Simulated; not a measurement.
# S8Ba4Cd4, BLYP: a self-consistent calculation at fixed positions

Program: an electronic-structure code (development build), plane waves with its own PAW datasets. The cell is strained, with displaced atoms. It was generated, and needn't be a real material.

## Input

Lengths are in Å, energies in eV and positions fractional. Keys for the starting density, mixing and convergence are left out.

```yaml
crystal:
  lattice:
    - [7.1643, 0.016799, -0.041699]
    - [0.009618, 4.135133, 0.001715]
    - [-0.079747, 0.00573, 13.79585]
  atoms:
    - { symbol: S, position: [0.408804, 0.276659, 0.265163] }
    - { symbol: S, position: [0.125773, 0.76403, 0.749774] }
    - { symbol: S, position: [0.885308, 0.262076, 0.241845] }
    - { symbol: S, position: [0.602101, 0.789034, 0.756073] }
    - { symbol: Ba, position: [0.136591, 0.743035, 0.363462] }
    - { symbol: Ba, position: [0.358821, 0.244027, 0.868251] }
    - { symbol: Ba, position: [0.603721, 0.785182, 0.125998] }
    - { symbol: Ba, position: [0.890581, 0.302689, 0.63338] }
    - { symbol: S, position: [0.237708, 0.724673, 0.022681] }
    - { symbol: S, position: [0.275455, 0.194666, 0.528446] }
    - { symbol: S, position: [0.766606, 0.699194, 0.457901] }
    - { symbol: S, position: [0.768587, 0.305368, 0.962967] }
    - { symbol: Cd, position: [0.135695, 0.18705, 0.103667] }
    - { symbol: Cd, position: [0.384834, 0.714549, 0.63503] }
    - { symbol: Cd, position: [0.628505, 0.235164, 0.382467] }
    - { symbol: Cd, position: [0.908861, 0.722458, 0.892762] }
kpoints:
  mp_grid: { grid: [3, 4, 2], shift: [0.5, 0.5, 0.5] }
magnetization:
  spin_polarized: false
scf:
  occupations: { method: fermi_dirac }
  lower_state_search: "off"
hamiltonian:
  pseudopotentials: { kind: paw }
  xc: blyp
basis:
  ecutwfc: 420
```

## Result

- Free energy: -64226.0046 eV per cell, -4014.1253 eV per atom (its zero depends on the PAW datasets)
- Energy extrapolated to zero smearing: -64226.0046 eV per cell
- Valence electrons: 168
- k-points at the start of the run: 12
- Spin: not polarised

Electrons near each atom are the smooth valence density's integral over a sphere (radii in Å: S 1.32, Ba 1.40, Cd 1.40). The spheres may overlap, only waves up to 11 Å⁻¹ are summed, and the values aren't ionic charges.

| Atom | Electrons |
|---|---|
| S 1 | 5.51 |
| S 2 | 5.49 |
| S 3 | 5.34 |
| S 4 | 5.46 |
| Ba 5 | 7.39 |
| Ba 6 | 7.41 |
| Ba 7 | 7.38 |
| Ba 8 | 7.37 |
| S 9 | 5.49 |
| S 10 | 5.33 |
| S 11 | 5.42 |
| S 12 | 5.47 |
| Cd 13 | 18.77 |
| Cd 14 | 18.89 |
| Cd 15 | 18.93 |
| Cd 16 | 18.87 |

Long-wave Fourier components of the smooth valence density, as the integral over the cell of the density times exp(-iG·r), in electrons:

| h k l | d, Å | Re | Im |
|---|---|---|---|
| 0 0 1 | 13.795 | 3.92 | 1.99 |
| 1 0 0 | 7.164 | 0.79 | -4.96 |
| 0 0 2 | 6.898 | 3.67 | 2.79 |
| 1 0 -1 | 6.388 | 22.0 | -6.02 |
| 1 0 1 | 6.328 | 31.2 | -2.99 |
| 1 0 -2 | 4.998 | 40.8 | -2.39 |
| 1 0 2 | 4.940 | -26.3 | 4.77 |
| 0 0 3 | 4.598 | 11.5 | -4.61 |
| 0 1 0 | 4.135 | -0.85 | 1.00 |
| 0 1 1 | 3.962 | -33.6 | -5.59 |
| 0 1 -1 | 3.960 | 41.8 | 10.5 |
| 1 0 -3 | 3.890 | -10.9 | -7.35 |
| 1 0 3 | 3.849 | -17.5 | 3.24 |
| 1 1 0 | 3.589 | 3.27 | -2.98 |

This state isn't known to be the ground state.
